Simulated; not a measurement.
# O2Bi2F2Ca2, PBE: a self-consistent calculation at fixed positions

Program: an electronic-structure code (development build), plane waves with its own PAW datasets. The cell is disordered. It was generated, and needn't be a real material.

## Input

Lengths are in Å, energies in eV and positions fractional. Keys for the starting density, mixing and convergence are left out.

```yaml
crystal:
  lattice:
    - [5.773703, -0.114996, 0.894449]
    - [-1.05795, 6.349086, 0.193001]
    - [0.224001, 0.87599, 6.012106]
  atoms:
    - { symbol: O, position: [0.613371, 0.284498, 0.254971] }
    - { symbol: O, position: [0.954864, 0.210253, 0.099835] }
    - { symbol: Bi, position: [0.095437, 0.692761, 0.690258] }
    - { symbol: Bi, position: [0.659738, 0.723651, 0.099531] }
    - { symbol: F, position: [0.422045, 0.051569, 0.590565] }
    - { symbol: F, position: [0.655182, 0.969219, 0.373947] }
    - { symbol: Ca, position: [0.532603, 0.462803, 0.681501] }
    - { symbol: Ca, position: [0.972824, 0.17009, 0.600348] }
kpoints:
  mp_grid: { grid: [3, 3, 3], shift: [0.0, 0.5, 0.0] }
magnetization:
  spin_polarized: false
scf:
  occupations: { method: fermi_dirac }
  lower_state_search: "off"
hamiltonian:
  pseudopotentials: { kind: paw }
  xc: pbe
basis:
  ecutwfc: 420
```

## Result

- Free energy: -31171.1032 eV per cell, -3896.3879 eV per atom (its zero depends on the PAW datasets)
- Energy extrapolated to zero smearing: -31170.9828 eV per cell
- Valence electrons: 76
- k-points at the start of the run: 14
- Spin: not polarised

Electrons near each atom are the smooth valence density's integral over a sphere (radii in Å: O 0.95, Bi 1.40, F 0.96, Ca 1.40). The spheres may overlap, only waves up to 11 Å⁻¹ are summed, and the values aren't ionic charges.

| Atom | Electrons |
|---|---|
| O 1 | 5.22 |
| O 2 | 5.24 |
| Bi 3 | 12.78 |
| Bi 4 | 12.59 |
| F 5 | 6.60 |
| F 6 | 6.58 |
| Ca 7 | 8.31 |
| Ca 8 | 8.23 |

Long-wave Fourier components of the smooth valence density, as its integral over the cell times exp(-iG·r), in electrons:

| h k l | d, Å | Re | Im |
|---|---|---|---|
| 0 1 0 | 6.203 | 2.50 | 3.17 |
| 0 0 1 | 5.848 | -10.2 | 6.27 |
| 1 0 0 | 5.609 | -4.64 | 13.8 |
| 0 1 1 | 4.771 | -12.9 | -0.19 |
| 1 -1 0 | 4.691 | 0.44 | 3.56 |
| 1 0 1 | 4.585 | 19.6 | 18.2 |
| 0 1 -1 | 3.877 | -3.69 | 13.8 |
| 1 1 0 | 3.777 | 1.87 | -0.09 |
| 1 -1 1 | 3.713 | 21.8 | 1.23 |
| 1 0 -1 | 3.664 | -15.5 | -1.99 |
| 1 1 1 | 3.662 | -7.94 | -1.54 |
| 1 -1 -1 | 3.607 | -0.13 | 9.04 |
| 0 2 0 | 3.102 | -10.0 | -11.7 |
| 0 2 1 | 3.007 | -6.13 | 8.72 |

This state isn't known to be the ground state.
